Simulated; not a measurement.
# Bi2CdO4Lu, PBE: a self-consistent calculation at fixed positions

Program: an electronic-structure code (development build), plane waves with its own PAW datasets. The cell is a known structure type with other elements put in, at an estimated volume. It was generated, and needn't be a real material.

## Input

Lengths are in Å, energies in eV and positions fractional. Keys for the starting density, mixing and convergence are left out.

```yaml
crystal:
  lattice:
    - [3.695439, 0.0, 0.0]
    - [0.0, 3.695439, 0.0]
    - [0.0, 0.0, 9.110474]
  atoms:
    - { symbol: Bi, position: [0.5, 0.5, 0.7428] }
    - { symbol: Bi, position: [0.5, 0.5, 0.2572] }
    - { symbol: Cd, position: [0.0, 0.0, 0.5] }
    - { symbol: O, position: [0.5, 0.0, 0.86] }
    - { symbol: O, position: [0.0, 0.5, 0.86] }
    - { symbol: O, position: [0.5, 0.0, 0.14] }
    - { symbol: O, position: [0.0, 0.5, 0.14] }
    - { symbol: Lu, position: [0.0, 0.0, 0.0] }
kpoints:
  mp_grid: { grid: [5, 5, 2], shift: [0.0, 0.0, 0.0] }
magnetization:
  spin_polarized: false
scf:
  occupations: { method: fermi_dirac }
  lower_state_search: "off"
hamiltonian:
  pseudopotentials: { kind: paw }
  xc: pbe
basis:
  ecutwfc: 420
```

## Result

- Free energy: -50051.1689 eV per cell, -6256.3961 eV per atom (its zero depends on the PAW datasets)
- Energy extrapolated to zero smearing: -50051.1346 eV per cell
- Valence electrons: 99
- k-points at the start of the run: 12
- Spin: not polarised

Electrons near each atom are the smooth valence density's integral over a sphere (radii in Å: Bi 1.40, Cd 1.40, O 0.95, Lu 1.40). The spheres may overlap, only waves up to 11 Å⁻¹ are summed, and the values aren't ionic charges.

| Atom | Electrons |
|---|---|
| Bi 1 | 13.02 |
| Bi 2 | 13.02 |
| Cd 3 | 18.70 |
| O 4 | 5.82 |
| O 5 | 5.82 |
| O 6 | 5.82 |
| O 7 | 5.82 |
| Lu 8 | 23.29 |

Long-wave Fourier components of the smooth valence density, as its integral over the cell times exp(-iG·r), in electrons:

| h k l | d, Å | Re | Im |
|---|---|---|---|
| 0 0 1 | 9.111 | 18.3 | 0.00 |
| 0 0 2 | 4.555 | 11.6 | 0.00 |
| 0 1 0 | 3.695 | 15.4 | 0.00 |
| 1 0 0 | 3.695 | 15.4 | 0.00 |
| 0 1 1 | 3.424 | 4.88 | 0.00 |
| 0 1 -1 | 3.424 | 4.88 | 0.00 |
| 1 0 1 | 3.424 | 4.88 | 0.00 |
| 1 0 -1 | 3.424 | 4.88 | 0.00 |
| 0 0 3 | 3.037 | -9.87 | 0.00 |
| 0 1 2 | 2.870 | 44.8 | 0.00 |
| 0 1 -2 | 2.870 | 44.8 | 0.00 |
| 1 0 2 | 2.870 | 44.8 | 0.00 |
| 1 0 -2 | 2.870 | 44.8 | 0.00 |
| 1 1 0 | 2.613 | 24.8 | 0.00 |

This state isn't known to be the ground state.
